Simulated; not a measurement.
# KAsF6Pd6La2, PBE: a self-consistent calculation at fixed positions

Program: an electronic-structure code (development build), plane waves with its own PAW datasets. The cell is a stack of two films. It was generated, and needn't be a real material.

## Input

Lengths are in Å, energies in eV and positions fractional. Keys for the starting density, mixing and convergence are left out.

```yaml
crystal:
  lattice:
    - [4.79025, 0.00052, 0.016123]
    - [-0.335854, -4.668161, -0.035612]
    - [0.047265, 0.101555, 13.012321]
  atoms:
    - { symbol: K, position: [0.86692, 0.722661, 0.185899] }
    - { symbol: As, position: [0.290208, 0.150074, 0.394486] }
    - { symbol: F, position: [0.331718, 0.487969, 0.096999] }
    - { symbol: F, position: [0.540617, 0.426422, 0.365025] }
    - { symbol: F, position: [0.670297, 0.175751, 0.07366] }
    - { symbol: F, position: [0.412676, 0.95806, 0.2783] }
    - { symbol: F, position: [0.213392, 0.017979, 0.019487] }
    - { symbol: F, position: [0.072221, 0.246866, 0.307439] }
    - { symbol: Pd, position: [0.128857, 0.729096, 0.514257] }
    - { symbol: Pd, position: [0.122707, 0.719246, 0.789978] }
    - { symbol: Pd, position: [0.622456, 0.217189, 0.513461] }
    - { symbol: Pd, position: [0.611097, 0.237713, 0.791118] }
    - { symbol: Pd, position: [0.123116, 0.238737, 0.643863] }
    - { symbol: Pd, position: [0.125661, 0.242781, 0.928036] }
    - { symbol: La, position: [0.617066, 0.746003, 0.65283] }
    - { symbol: La, position: [0.626332, 0.724741, 0.927771] }
kpoints:
  mp_grid: { grid: [4, 4, 2], shift: [0.5, 0.0, 0.0] }
magnetization:
  spin_polarized: false
scf:
  occupations: { method: fermi_dirac }
  lower_state_search: "off"
hamiltonian:
  pseudopotentials: { kind: paw }
  xc: pbe
basis:
  ecutwfc: 420
```

## Result

- Free energy: -65583.0339 eV per cell, -4098.9396 eV per atom (its zero depends on the PAW datasets)
- Energy extrapolated to zero smearing: -65582.9599 eV per cell
- Valence electrons: 196
- k-points at the start of the run: 16
- Spin: not polarised

Electrons near each atom are the smooth valence density's integral over a sphere (radii in Å: K 1.40, As 1.40, F 0.96, Pd 1.40, La 1.40). The spheres may overlap, only waves up to 11 Å⁻¹ are summed, and the values aren't ionic charges.

| Atom | Electrons |
|---|---|
| K 1 | 7.80 |
| As 2 | 15.94 |
| F 3 | 6.60 |
| F 4 | 6.77 |
| F 5 | 6.60 |
| F 6 | 6.70 |
| F 7 | 6.86 |
| F 8 | 6.83 |
| Pd 9 | 17.17 |
| Pd 10 | 17.23 |
| Pd 11 | 17.40 |
| Pd 12 | 17.24 |
| Pd 13 | 17.12 |
| Pd 14 | 17.87 |
| La 15 | 8.31 |
| La 16 | 8.15 |

Long-wave Fourier components of the smooth valence density, as its integral over the cell times exp(-iG·r), in electrons:

| h k l | d, Å | Re | Im |
|---|---|---|---|
| 0 0 1 | 13.011 | -15.3 | 28.1 |
| 0 0 2 | 6.505 | 10.7 | 13.0 |
| 1 0 0 | 4.778 | 0.72 | -30.3 |
| 0 1 0 | 4.668 | 9.27 | -33.8 |
| 1 0 1 | 4.494 | 3.84 | 16.4 |
| 1 0 -1 | 4.476 | 5.68 | -6.54 |
| 0 1 -1 | 4.415 | -2.84 | 9.90 |
| 0 1 1 | 4.372 | -1.69 | 0.63 |
| 0 0 3 | 4.337 | -6.80 | -3.67 |
| 1 0 2 | 3.862 | 11.0 | -14.1 |
| 1 0 -2 | 3.840 | -12.5 | -1.21 |
| 0 1 -2 | 3.820 | -8.01 | -14.7 |
| 0 1 2 | 3.765 | 17.7 | -6.44 |
| 1 -1 0 | 3.466 | -3.25 | -21.4 |

This state isn't known to be the ground state.
